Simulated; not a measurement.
# Tl6As8, LDA: a self-consistent calculation at fixed positions

Program: an electronic-structure code (development build), plane waves with its own PAW datasets. The cell is a known structure type with other elements put in, then strained and with its atoms displaced. It was generated, and needn't be a real material.

## Input

Lengths are in Å, energies in eV and positions fractional. Keys for the starting density, mixing and convergence are left out.

```yaml
crystal:
  lattice:
    - [-7.227677, -0.033052, 3.072079]
    - [-0.08424, 0.078088, 5.937888]
    - [0.04555, 8.832165, 3.085199]
  atoms:
    - { symbol: Tl, position: [0.4874, 0.157296, 0.163594] }
    - { symbol: Tl, position: [0.501033, 0.833632, 0.838612] }
    - { symbol: Tl, position: [0.007139, 0.899755, 0.653257] }
    - { symbol: Tl, position: [0.99682, 0.57548, 0.329195] }
    - { symbol: As, position: [0.845166, 0.834541, 0.006691] }
    - { symbol: As, position: [0.171941, 0.6716, 0.998724] }
    - { symbol: As, position: [0.662353, 0.913704, 0.498336] }
    - { symbol: As, position: [0.329014, 0.109123, 0.51523] }
    - { symbol: As, position: [0.311243, 0.458944, 0.835042] }
    - { symbol: As, position: [0.685752, 0.59711, 0.154152] }
    - { symbol: As, position: [0.189879, 0.991487, 0.336431] }
    - { symbol: As, position: [0.820958, 0.516178, 0.66023] }
    - { symbol: Tl, position: [0.9979, 0.268649, 0.000788] }
    - { symbol: Tl, position: [0.516789, 0.487896, 0.497947] }
kpoints:
  mp_grid: { grid: [3, 4, 2], shift: [0.0, 0.0, 0.0] }
magnetization:
  spin_polarized: false
scf:
  occupations: { method: fermi_dirac }
  lower_state_search: "off"
hamiltonian:
  pseudopotentials: { kind: paw }
  xc: lda
basis:
  ecutwfc: 420
```

## Result

- Free energy: -105064.5166 eV per cell, -7504.6083 eV per atom (its zero depends on the PAW datasets)
- Energy extrapolated to zero smearing: -105064.3628 eV per cell
- Valence electrons: 198
- k-points at the start of the run: 14
- Spin: not polarised

Electrons near each atom are the smooth valence density's integral over a sphere (radii in Å: Tl 1.40, As 1.40). The spheres may overlap, only waves up to 11 Å⁻¹ are summed, and the values aren't ionic charges.

| Atom | Electrons |
|---|---|
| Tl 1 | 11.26 |
| Tl 2 | 11.24 |
| Tl 3 | 11.25 |
| Tl 4 | 11.26 |
| As 5 | 14.21 |
| As 6 | 14.25 |
| As 7 | 14.19 |
| As 8 | 14.01 |
| As 9 | 14.06 |
| As 10 | 14.01 |
| As 11 | 13.85 |
| As 12 | 14.00 |
| Tl 13 | 11.24 |
| Tl 14 | 11.23 |

Long-wave Fourier components of the smooth valence density, as its integral over the cell times exp(-iG·r), in electrons:

| h k l | d, Å | Re | Im |
|---|---|---|---|
| 0 0 1 | 8.789 | 0.35 | 0.09 |
| 1 0 0 | 7.182 | 1.01 | -1.39 |
| 1 0 -1 | 5.619 | 13.1 | -0.37 |
| 1 0 1 | 5.506 | 16.1 | -1.61 |
| 1 1 1 | 5.311 | -0.20 | 25.4 |
| 1 1 0 | 5.260 | -27.0 | -0.21 |
| 0 1 1 | 5.236 | -24.5 | 1.66 |
| 0 1 0 | 5.141 | -2.97 | 26.9 |
| 0 0 2 | 4.395 | 29.1 | -4.46 |
| 1 1 2 | 4.061 | -11.3 | 19.6 |
| 0 1 2 | 4.048 | 12.1 | 7.93 |
| 1 1 -1 | 3.992 | 14.9 | 9.02 |
| 0 1 -1 | 3.920 | -12.6 | 19.0 |
| 1 0 -2 | 3.783 | -35.2 | 3.52 |

This state isn't known to be the ground state.
